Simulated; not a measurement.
# Ge4Pt3, r2SCAN: a self-consistent calculation at fixed positions

Program: an electronic-structure code (development build), plane waves with its own PAW datasets. The cell is a known structure type with other elements put in, then strained and with its atoms displaced. It was generated, and needn't be a real material.

## Input

Lengths are in Å, energies in eV and positions fractional. Keys for the starting density, mixing and convergence are left out.

```yaml
crystal:
  lattice:
    - [-3.651682, 3.550816, 3.541883]
    - [3.672619, -3.768273, 3.780277]
    - [3.682812, 3.799403, -3.75934]
  atoms:
    - { symbol: Ge, position: [0.480245, 0.509372, 0.483193] }
    - { symbol: Ge, position: [0.056305, 0.024479, 0.525465] }
    - { symbol: Ge, position: [0.483937, 0.029998, 0.015055] }
    - { symbol: Ge, position: [0.999167, 0.496311, 0.992615] }
    - { symbol: Pt, position: [0.018094, 0.513771, 0.480256] }
    - { symbol: Pt, position: [0.45755, 0.979113, 0.491521] }
    - { symbol: Pt, position: [0.527253, 0.520144, 0.026219] }
kpoints:
  mp_grid: { grid: [4, 4, 4], shift: [0.5, 0.5, 0.0] }
magnetization:
  spin_polarized: false
scf:
  occupations: { method: fermi_dirac, width: 0.0753 }
  lower_state_search: "off"
hamiltonian:
  pseudopotentials: { kind: paw }
  xc: r2scan
basis:
  ecutwfc: 500
```

## Result

- Free energy: -54814.9632 eV per cell, -7830.7090 eV per atom (its zero depends on the PAW datasets)
- Energy extrapolated to zero smearing: -54814.9193 eV per cell
- Valence electrons: 110
- k-points at the start of the run: 32
- Spin: not polarised

Electrons near each atom are the smooth valence density's integral over a sphere (radii in Å: Ge 1.40, Pt 1.40). The spheres may overlap, only waves up to 11 Å⁻¹ are summed, and the values aren't ionic charges.

| Atom | Electrons |
|---|---|
| Ge 1 | 12.32 |
| Ge 2 | 12.39 |
| Ge 3 | 12.29 |
| Ge 4 | 12.32 |
| Pt 5 | 16.63 |
| Pt 6 | 16.68 |
| Pt 7 | 16.62 |

Long-wave Fourier components of the smooth valence density, as its integral over the cell times exp(-iG·r), in electrons:

| h k l | d, Å | Re | Im |
|---|---|---|---|
| 0 1 -1 | 5.341 | -15.7 | -7.85 |
| 0 0 1 | 5.218 | -15.0 | -5.11 |
| 0 1 0 | 5.202 | -15.4 | 1.51 |
| 1 -1 0 | 5.173 | -14.9 | -5.70 |
| 1 0 -1 | 5.170 | -14.6 | 6.59 |
| 1 0 0 | 5.034 | -14.8 | -9.84 |
| 1 -1 -1 | 3.678 | -3.43 | -3.06 |
| 1 -1 1 | 3.670 | -3.26 | -0.61 |
| 1 1 -1 | 3.656 | -4.91 | 2.76 |
| 0 1 -2 | 3.063 | -9.97 | 6.55 |
| 0 2 -1 | 3.053 | -10.4 | 0.89 |
| 1 -2 1 | 3.051 | -10.5 | 1.36 |
| 1 1 -2 | 3.049 | -9.60 | -1.53 |
| 1 0 -2 | 3.032 | -11.0 | -10.5 |

This state isn't known to be the ground state.
